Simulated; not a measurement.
# CoCl2, HSE06: a self-consistent calculation at fixed positions

Program: an electronic-structure code (development build), plane waves with its own PAW datasets. The cell is a known structure type with other elements put in, at an estimated volume. It was generated, and needn't be a real material.

## Input

Lengths are in Å, energies in eV and positions fractional. Keys for the starting density, mixing and convergence are left out.

```yaml
crystal:
  lattice:
    - [0.014403, -1.878116, 3.046864]
    - [1.027335, -1.572295, -3.046864]
    - [5.207692, 1.572295, 3.046864]
  atoms:
    - { symbol: Co, position: [0.0, 0.0, 0.0], spin: 3.0 }
    - { symbol: Cl, position: [0.75, 0.25, 0.75] }
    - { symbol: Cl, position: [0.25, 0.75, 0.25] }
kpoints:
  mp_grid: { grid: [6, 6, 3], shift: [0, 0, 0] }
magnetization:
  spin_polarized: true
scf:
  occupations: { method: fermi_dirac }
hamiltonian:
  pseudopotentials: { kind: paw }
  xc: hse06
basis:
  ecutwfc: 420
```

## Result

- Free energy: -7287.9516 eV per cell, -2429.3172 eV per atom (its zero depends on the PAW datasets)
- Energy extrapolated to zero smearing: -7287.9516 eV per cell
- Valence electrons: 31
- k-points at the start of the run: 34
- Spin: collinear
- Total spin moment of the cell: about 3.0 μB

Electrons near each atom are the smooth valence density's integral over a sphere (radii in Å: Co 1.39, Cl 1.28). The spheres may overlap, only waves up to 11 Å⁻¹ are summed, and the values aren't ionic charges. The spin moments are the program's own, from other spheres that don't overlap.

| Atom | Electrons | Spin moment, μB |
|---|---|---|
| Co 1 | 15.83 | 2.73 |
| Cl 2 | 6.24 | 0.10 |
| Cl 3 | 6.24 | 0.10 |

Long-wave Fourier components of the smooth valence density, as the integral over the cell of the density times exp(-iG·r), in electrons:

| h k l | d, Å | Re | Im |
|---|---|---|---|
| 0 0 1 | 5.881 | 15.3 | 0.00 |
| 0 1 0 | 3.066 | 12.5 | 0.00 |
| 1 0 0 | 3.066 | 12.5 | 0.00 |
| 1 -1 1 | 3.047 | 12.4 | 0.00 |
| 0 0 2 | 2.941 | 5.51 | 0.00 |
| 0 1 -1 | 2.937 | 5.45 | 0.00 |
| 1 0 1 | 2.937 | 5.45 | 0.00 |
| 1 -1 0 | 2.917 | 5.48 | 0.00 |
| 0 1 1 | 2.543 | 16.6 | 0.00 |
| 1 0 -1 | 2.543 | 16.6 | 0.00 |
| 1 -1 2 | 2.534 | 16.6 | 0.00 |
| 0 1 -2 | 2.336 | 10.7 | 0.00 |
| 1 0 2 | 2.336 | 10.7 | 0.00 |
| 1 -1 -1 | 2.324 | 10.7 | 0.00 |

This state isn't known to be the ground state.
